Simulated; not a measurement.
# F6Rb2Ca2, a composed functional: a self-consistent calculation at fixed positions

Program: an electronic-structure code (development build), plane waves with its own PAW datasets. The cell is strained, with displaced atoms. It was generated, and needn't be a real material.

## Input

Lengths are in Å, energies in eV and positions fractional. Keys for the starting density, mixing and convergence are left out.

```yaml
crystal:
  lattice:
    - [9.164236, -0.161373, -0.093016]
    - [-0.080686, 4.40334, -0.05304]
    - [-0.046508, -0.05304, 4.645789]
  atoms:
    - { symbol: F, position: [0.000978, 0.479951, 0.515573] }
    - { symbol: F, position: [0.494888, 0.48961, 0.492844] }
    - { symbol: F, position: [0.248135, 0.987202, 0.527159] }
    - { symbol: F, position: [0.751385, 0.011059, 0.512885] }
    - { symbol: F, position: [0.254137, 0.512809, 0.006355] }
    - { symbol: F, position: [0.743233, 0.494015, 0.009578] }
    - { symbol: Rb, position: [0.004192, 0.00691, 0.011872] }
    - { symbol: Rb, position: [0.496058, 0.007402, 0.978323] }
    - { symbol: Ca, position: [0.247719, 0.506374, 0.509701] }
    - { symbol: Ca, position: [0.751984, 0.483646, 0.494111] }
kpoints:
  mp_grid: { grid: [2, 4, 4], shift: [0.0, 0.0, 0.5] }
magnetization:
  spin_polarized: false
scf:
  occupations: { method: fermi_dirac }
  lower_state_search: "off"
hamiltonian:
  pseudopotentials: { kind: paw }
  xc: { exchange: r2scan, correlation: pbe }
basis:
  ecutwfc: 500
```

## Result

- Free energy: -15076.5989 eV per cell, -1507.6599 eV per atom (its zero depends on the PAW datasets)
- Energy extrapolated to zero smearing: -15076.5989 eV per cell
- Valence electrons: 80
- k-points at the start of the run: 16
- Spin: not polarised

Electrons near each atom are the smooth valence density's integral over a sphere (radii in Å: F 0.96, Rb 1.40, Ca 1.40). The spheres may overlap, only waves up to 11 Å⁻¹ are summed, and the values aren't ionic charges.

| Atom | Electrons |
|---|---|
| F 1 | 6.75 |
| F 2 | 6.75 |
| F 3 | 6.77 |
| F 4 | 6.77 |
| F 5 | 6.75 |
| F 6 | 6.75 |
| Rb 7 | 7.45 |
| Rb 8 | 7.45 |
| Ca 9 | 8.61 |
| Ca 10 | 8.59 |

Long-wave Fourier components of the smooth valence density, as the integral over the cell of the density times exp(-iG·r), in electrons:

| h k l | d, Å | Re | Im |
|---|---|---|---|
| 1 0 0 | 9.158 | -0.12 | -0.68 |
| 0 0 1 | 4.644 | -15.3 | 1.90 |
| 2 0 0 | 4.579 | -15.4 | 0.04 |
| 0 1 0 | 4.400 | -15.2 | -1.88 |
| 1 0 -1 | 4.177 | -2.09 | 0.12 |
| 1 0 1 | 4.108 | 0.68 | -0.37 |
| 1 -1 0 | 4.024 | -2.23 | 0.36 |
| 1 1 0 | 3.911 | 3.03 | -0.38 |
| 2 0 -1 | 3.295 | 9.61 | -0.02 |
| 0 1 -1 | 3.233 | 9.44 | -0.61 |
| 2 -1 0 | 3.232 | 9.43 | 1.33 |
| 2 0 1 | 3.227 | 9.33 | -0.89 |
| 0 1 1 | 3.157 | 9.13 | 3.11 |
| 2 1 0 | 3.117 | 9.01 | -1.57 |

This state isn't known to be the ground state.
